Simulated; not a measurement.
# PdCoO2, r2SCAN +U: a self-consistent calculation at fixed positions

Program: an electronic-structure code (development build), plane waves with its own PAW datasets. The cell is strained, with displaced atoms. It was generated, and needn't be a real material.

## Input

Lengths are in Å, energies in eV and positions fractional. Keys for the starting density, mixing and convergence are left out.

```yaml
crystal:
  lattice:
    - [1.436111, 2.529836, -0.013269]
    - [-1.457763, 2.542337, -0.013662]
    - [0.00804, -1.723297, 5.971456]
  atoms:
    - { symbol: Pd, position: [0.916163, 0.054573, 0.954633], spin: 1.0 }
    - { symbol: Co, position: [0.494064, 0.576684, 0.486447], spin: 3.0 }
    - { symbol: O, position: [0.141586, 0.188583, 0.328542], spin: 0.0 }
    - { symbol: O, position: [0.993903, 0.871063, 0.631998], spin: 0.0 }
kpoints:
  mp_grid: { grid: [7, 7, 3], shift: [0.0, 0.5, 0.5] }
magnetization:
  spin_polarized: true
scf:
  occupations: { method: fermi_dirac, width: 0.0866 }
hamiltonian:
  pseudopotentials: { kind: paw }
  xc: r2scan
  hubbard:
    projectors: all-electron-ortho-atomic
    sites:
      - { species: Co, l: d, u_eff: 2.52 }
      - { species: Pd, l: d, u_eff: 2.68 }
basis:
  ecutwfc: 500
```

## Result

- Free energy: -13249.7523 eV per cell, -3312.4381 eV per atom (its zero depends on the PAW datasets)
- Energy extrapolated to zero smearing: -13249.7448 eV per cell
- Valence electrons: 47
- k-points at the start of the run: 74
- Spin: collinear
- Total spin moment of the cell: about 0.0 μB

Electrons near each atom are the smooth valence density's integral over a sphere (radii in Å: Pd 1.40, Co 1.39, O 0.95). The spheres may overlap, only waves up to 11 Å⁻¹ are summed, and the values aren't ionic charges. The spin moments are the program's own, from other spheres that don't overlap.

| Atom | Electrons | Spin moment, μB |
|---|---|---|
| Pd 1 | 17.24 | 0.02 |
| Co 2 | 18.21 | 0.02 |
| O 3 | 5.71 | -0.02 |
| O 4 | 5.90 | 0.01 |

Long-wave Fourier components of the smooth valence density, as its integral over the cell times exp(-iG·r), in electrons:

| h k l | d, Å | Re | Im |
|---|---|---|---|
| 0 0 1 | 5.962 | -6.50 | 2.34 |
| 0 0 2 | 2.981 | 19.2 | 7.70 |
| 1 1 -1 | 2.515 | 4.36 | 0.79 |
| 0 1 0 | 2.496 | 3.36 | 1.16 |
| 1 0 0 | 2.478 | 3.47 | 1.61 |
| 1 1 0 | 2.433 | 20.0 | -3.49 |
| 0 1 -1 | 2.432 | 19.6 | -12.4 |
| 1 0 -1 | 2.415 | 19.2 | 2.28 |
| 1 1 -2 | 2.216 | 12.1 | -4.16 |
| 0 1 1 | 2.192 | 11.2 | -4.04 |
| 1 0 1 | 2.180 | 10.2 | 9.12 |
| 0 1 -2 | 2.067 | -8.60 | 2.37 |
| 1 1 1 | 2.058 | -7.07 | 9.54 |
| 1 0 -2 | 2.057 | -5.33 | 3.77 |

This state isn't known to be the ground state.
